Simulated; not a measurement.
# SnI4, r2SCAN0: a self-consistent calculation at fixed positions

Program: an electronic-structure code (development build), plane waves with its own PAW datasets. The cell is strained, with displaced atoms. It was generated, and needn't be a real material.

## Input

Lengths are in Å, energies in eV and positions fractional. Keys for the starting density, mixing and convergence are left out.

```yaml
crystal:
  lattice:
    - [6.012664, 0.028127, 0.023066]
    - [0.028127, 5.992658, -0.051225]
    - [0.023066, -0.051225, 6.000101]
  atoms:
    - { symbol: Sn, position: [0.989951, 0.005616, 0.011933] }
    - { symbol: I, position: [0.246011, 0.252422, 0.260514] }
    - { symbol: I, position: [0.737554, 0.749667, 0.247701] }
    - { symbol: I, position: [0.228917, 0.763273, 0.753505] }
    - { symbol: I, position: [0.754387, 0.253218, 0.740617] }
kpoints:
  mp_grid: { grid: [2, 2, 2], shift: [0, 0, 0] }
magnetization:
  spin_polarized: false
scf:
  occupations: { method: cold, width: 0.1853 }
hamiltonian:
  pseudopotentials: { kind: paw }
  xc: r2scan0
basis:
  ecutwfc: 500
```

## Result

The hybrid ran on the mesh above. Its free energy and density were then corrected to a 3×3×3 mesh, by adding the change that an r2SCAN run showed between the two meshes.

- Free energy: -36152.9940 eV per cell, -7230.5988 eV per atom (its zero depends on the PAW datasets)
- Valence electrons: 82
- k-points at the start of the run: 8
- Spin: not polarised

Electrons near each atom are the smooth valence density's integral over a sphere (radii in Å: Sn 1.40, I 1.40). The spheres may overlap, only waves up to 11 Å⁻¹ are summed, and the values aren't ionic charges.

| Atom | Electrons |
|---|---|
| Sn 1 | 12.35 |
| I 2 | 15.12 |
| I 3 | 15.12 |
| I 4 | 15.16 |
| I 5 | 15.12 |

Long-wave Fourier components of the smooth valence density, as the integral over the cell of the density times exp(-iG·r), in electrons:

| h k l | d, Å | Re | Im |
|---|---|---|---|
| 1 0 0 | 6.012 | 13.3 | 0.82 |
| 0 0 1 | 5.999 | 10.5 | -0.82 |
| 0 1 0 | 5.992 | 12.4 | -0.46 |
| 0 1 -1 | 4.276 | 9.92 | 1.45 |
| 1 1 0 | 4.264 | 9.93 | -0.85 |
| 1 0 1 | 4.263 | 9.81 | 2.58 |
| 1 0 -1 | 4.230 | 9.91 | -1.34 |
| 1 -1 0 | 4.224 | 10.1 | -0.18 |
| 0 1 1 | 4.204 | 9.91 | 1.97 |
| 1 1 -1 | 3.487 | 10.3 | -44.5 |
| 1 -1 1 | 3.483 | 12.6 | -45.0 |
| 1 1 1 | 3.465 | 8.19 | 44.9 |
| 1 -1 -1 | 3.426 | 5.02 | 46.0 |
| 2 0 0 | 3.006 | -31.9 | -3.16 |

This state isn't known to be the ground state.
